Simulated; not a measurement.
# TbGe2Ag2, a composed functional: a self-consistent calculation at fixed positions

Program: an electronic-structure code (development build), plane waves with its own PAW datasets. The cell is a slab in vacuum. It was generated, and needn't be a real material.

## Input

Lengths are in Å, energies in eV and positions fractional. Keys for the starting density, mixing and convergence are left out.

```yaml
crystal:
  lattice:
    - [4.350677, 0.0, 0.0]
    - [2.178573, 5.896821, 0.0]
    - [0.0, 0.0, 20.17679053]
  atoms:
    - { symbol: Tb, position: [0.049535, 0.94477, 0.42127612] }
    - { symbol: Ge, position: [0.680051, 0.624422, 0.50013137] }
    - { symbol: Ge, position: [0.426492, 0.044232, 0.55058659] }
    - { symbol: Ag, position: [0.276798, 0.370167, 0.46749146] }
    - { symbol: Ag, position: [0.871944, 0.244225, 0.57872388] }
kpoints:
  mp_grid: { grid: [5, 3, 1], shift: [0.5, 0.0, 0.0] }
magnetization:
  spin_polarized: false
scf:
  occupations: { method: fermi_dirac }
  lower_state_search: "off"
hamiltonian:
  pseudopotentials: { kind: paw }
  xc:
    exchange: { pbe: { weight: 1.0, kappa: 0.705, mu: 0.1782 } }
    correlation: lyp
efield:
  axis: 3
  dipole_correction: true
basis:
  ecutwfc: 420
```

## Result

- Free energy: -33531.5100 eV per cell, -6706.3020 eV per atom (its zero depends on the PAW datasets)
- Energy extrapolated to zero smearing: -33531.0217 eV per cell
- Valence electrons: 85
- k-points at the start of the run: 8
- Spin: not polarised

Electrons near each atom are the smooth valence density's integral over a sphere (radii in Å: Tb 1.40, Ge 1.40, Ag 1.40). The spheres may overlap, only waves up to 11 Å⁻¹ are summed, and the values aren't ionic charges.

| Atom | Electrons |
|---|---|
| Tb 1 | 16.77 |
| Ge 2 | 12.77 |
| Ge 3 | 12.92 |
| Ag 4 | 18.09 |
| Ag 5 | 18.05 |

Long-wave Fourier components of the smooth valence density, as its integral over the cell times exp(-iG·r), in electrons:

| h k l | d, Å | Re | Im |
|---|---|---|---|
| 0 0 1 | 20.177 | -78.5 | 0.64 |
| 0 0 2 | 10.088 | 60.9 | -1.06 |
| 0 0 3 | 6.726 | -37.5 | 0.98 |
| 0 1 0 | 5.897 | 7.23 | -18.3 |
| 0 1 1 | 5.660 | 4.05 | 15.7 |
| 0 1 -1 | 5.660 | -14.0 | 17.0 |
| 0 1 2 | 5.091 | -16.2 | -10.9 |
| 0 1 -2 | 5.091 | 14.0 | -11.2 |
| 0 0 4 | 5.044 | 14.2 | -0.21 |
| 0 1 3 | 4.434 | 25.5 | 5.94 |
| 0 1 -3 | 4.434 | -7.35 | 1.77 |
| 1 1 0 | 4.082 | 1.27 | -10.1 |
| 1 0 0 | 4.081 | 6.40 | -3.24 |
| 0 0 5 | 4.035 | 4.04 | -1.20 |

This state isn't known to be the ground state.
